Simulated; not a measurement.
# Ni2Si2Tm, PBE: a self-consistent calculation at fixed positions

Program: an electronic-structure code (development build), plane waves with its own PAW datasets. The cell is strained, with displaced atoms. It was generated, and needn't be a real material.

## Input

Lengths are in Å, energies in eV and positions fractional. Keys for the starting density, mixing and convergence are left out.

```yaml
crystal:
  lattice:
    - [0.007184, 3.947089, 0.027823]
    - [3.926077, 0.007184, 0.029354]
    - [1.930946, 1.943314, -4.74365]
  atoms:
    - { symbol: Ni, position: [0.786556, 0.247289, 0.446035] }
    - { symbol: Ni, position: [0.257283, 0.735755, 0.483289] }
    - { symbol: Si, position: [0.323875, 0.428875, 0.222487] }
    - { symbol: Si, position: [0.671956, 0.672967, 0.699263] }
    - { symbol: Tm, position: [0.048027, 0.027071, 0.015946] }
kpoints:
  mp_grid: { grid: [5, 5, 4], shift: [0.0, 0.0, 0.5] }
magnetization:
  spin_polarized: false
scf:
  occupations: { method: fermi_dirac }
  lower_state_search: "off"
hamiltonian:
  pseudopotentials: { kind: paw }
  xc: pbe
basis:
  ecutwfc: 420
```

## Result

- Free energy: -25864.7112 eV per cell, -5172.9422 eV per atom (its zero depends on the PAW datasets)
- Energy extrapolated to zero smearing: -25864.5052 eV per cell
- Valence electrons: 67
- k-points at the start of the run: 50
- Spin: not polarised

Electrons near each atom are the smooth valence density's integral over a sphere (radii in Å: Ni 1.38, Si 1.40, Tm 1.40). The spheres may overlap, only waves up to 11 Å⁻¹ are summed, and the values aren't ionic charges.

| Atom | Electrons |
|---|---|
| Ni 1 | 18.23 |
| Ni 2 | 18.16 |
| Si 3 | 4.19 |
| Si 4 | 3.87 |
| Tm 5 | 21.05 |

Long-wave Fourier components of the smooth valence density, as the integral over the cell of the density times exp(-iG·r), in electrons:

| h k l | d, Å | Re | Im |
|---|---|---|---|
| 0 0 1 | 4.771 | -12.1 | -9.05 |
| 1 0 0 | 3.666 | 17.9 | -5.66 |
| 0 1 0 | 3.650 | 13.8 | -2.24 |
| 1 0 1 | 3.629 | 13.9 | -7.55 |
| 0 1 1 | 3.612 | 12.3 | -5.13 |
| 1 1 1 | 2.788 | -11.7 | -11.9 |
| 1 -1 0 | 2.779 | -9.32 | 3.62 |
| 1 0 -1 | 2.494 | 9.87 | -1.20 |
| 0 1 -1 | 2.490 | 18.3 | -2.06 |
| 1 0 2 | 2.460 | 9.31 | -7.39 |
| 0 1 2 | 2.454 | 17.9 | -2.60 |
| 1 1 0 | 2.429 | 35.8 | -8.12 |
| 1 -1 1 | 2.402 | 37.3 | -2.30 |
| 1 -1 -1 | 2.400 | 34.8 | -10.0 |

This state isn't known to be the ground state. Spin polarisation was switched off, and a magnetic state may lie much lower.
